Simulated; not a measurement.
# Pb4As2O6F4, PBE: a self-consistent calculation at fixed positions

Program: an electronic-structure code (development build), plane waves with its own PAW datasets. The cell is a known structure type with other elements put in, then strained and with its atoms displaced. It was generated, and needn't be a real material.

## Input

Lengths are in Å, energies in eV and positions fractional. Keys for the starting density, mixing and convergence are left out.

```yaml
crystal:
  lattice:
    - [5.950576, -0.005745, 0.006477]
    - [-0.004952, 5.169559, 0.021745]
    - [-0.094499, 0.036672, 8.632517]
  atoms:
    - { symbol: Pb, position: [0.291645, 0.234756, 0.437734] }
    - { symbol: Pb, position: [0.704175, 0.75516, 0.561197] }
    - { symbol: Pb, position: [0.557575, 0.254633, 0.826549] }
    - { symbol: Pb, position: [0.455246, 0.733258, 0.163344] }
    - { symbol: As, position: [0.782661, 0.247081, 0.31051] }
    - { symbol: As, position: [0.227859, 0.767842, 0.696753] }
    - { symbol: O, position: [0.75307, 0.260983, 0.124043] }
    - { symbol: O, position: [0.2592, 0.74231, 0.876897] }
    - { symbol: O, position: [0.578518, 0.018661, 0.355087] }
    - { symbol: O, position: [0.416199, 0.493499, 0.666753] }
    - { symbol: O, position: [0.413343, 0.981497, 0.647128] }
    - { symbol: O, position: [0.594979, 0.481181, 0.34878] }
    - { symbol: F, position: [0.230401, 0.231323, 0.093529] }
    - { symbol: F, position: [0.76618, 0.724118, 0.905729] }
    - { symbol: F, position: [0.892387, 0.261664, 0.658351] }
    - { symbol: F, position: [0.11352, 0.751781, 0.336309] }
kpoints:
  mp_grid: { grid: [3, 4, 2], shift: [0.0, 0.0, 0.0] }
magnetization:
  spin_polarized: false
scf:
  occupations: { method: fermi_dirac }
  lower_state_search: "off"
hamiltonian:
  pseudopotentials: { kind: paw }
  xc: pbe
basis:
  ecutwfc: 420
```

## Result

- Free energy: -63967.7660 eV per cell, -3997.9854 eV per atom (its zero depends on the PAW datasets)
- Energy extrapolated to zero smearing: -63967.6692 eV per cell
- Valence electrons: 150
- k-points at the start of the run: 14
- Spin: not polarised

Electrons near each atom are the smooth valence density's integral over a sphere (radii in Å: Pb 1.40, As 1.40, O 0.95, F 0.96). The spheres may overlap, only waves up to 11 Å⁻¹ are summed, and the values aren't ionic charges.

| Atom | Electrons |
|---|---|
| Pb 1 | 11.98 |
| Pb 2 | 11.96 |
| Pb 3 | 11.96 |
| Pb 4 | 11.81 |
| As 5 | 16.25 |
| As 6 | 16.50 |
| O 7 | 5.73 |
| O 8 | 5.82 |
| O 9 | 5.85 |
| O 10 | 5.81 |
| O 11 | 5.97 |
| O 12 | 5.88 |
| F 13 | 6.57 |
| F 14 | 6.58 |
| F 15 | 6.63 |
| F 16 | 6.62 |

Long-wave Fourier components of the smooth valence density, as its integral over the cell times exp(-iG·r), in electrons:

| h k l | d, Å | Re | Im |
|---|---|---|---|
| 0 0 1 | 8.632 | -21.5 | 0.77 |
| 1 0 0 | 5.950 | -30.7 | 0.56 |
| 0 1 0 | 5.169 | 0.17 | -0.98 |
| 1 0 -1 | 4.922 | -11.3 | 1.00 |
| 1 0 1 | 4.877 | 12.2 | -2.09 |
| 0 1 1 | 4.452 | -21.1 | 1.43 |
| 0 1 -1 | 4.419 | 14.1 | 1.82 |
| 0 0 2 | 4.316 | -21.2 | 0.58 |
| 1 -1 0 | 3.906 | -16.4 | -2.93 |
| 1 1 0 | 3.899 | 17.6 | -5.20 |
| 1 -1 -1 | 3.576 | -10.3 | 1.36 |
| 1 1 -1 | 3.553 | 12.1 | -0.51 |
| 1 1 1 | 3.553 | -2.35 | -0.44 |
| 1 -1 1 | 3.542 | 6.60 | -0.09 |

This state isn't known to be the ground state.
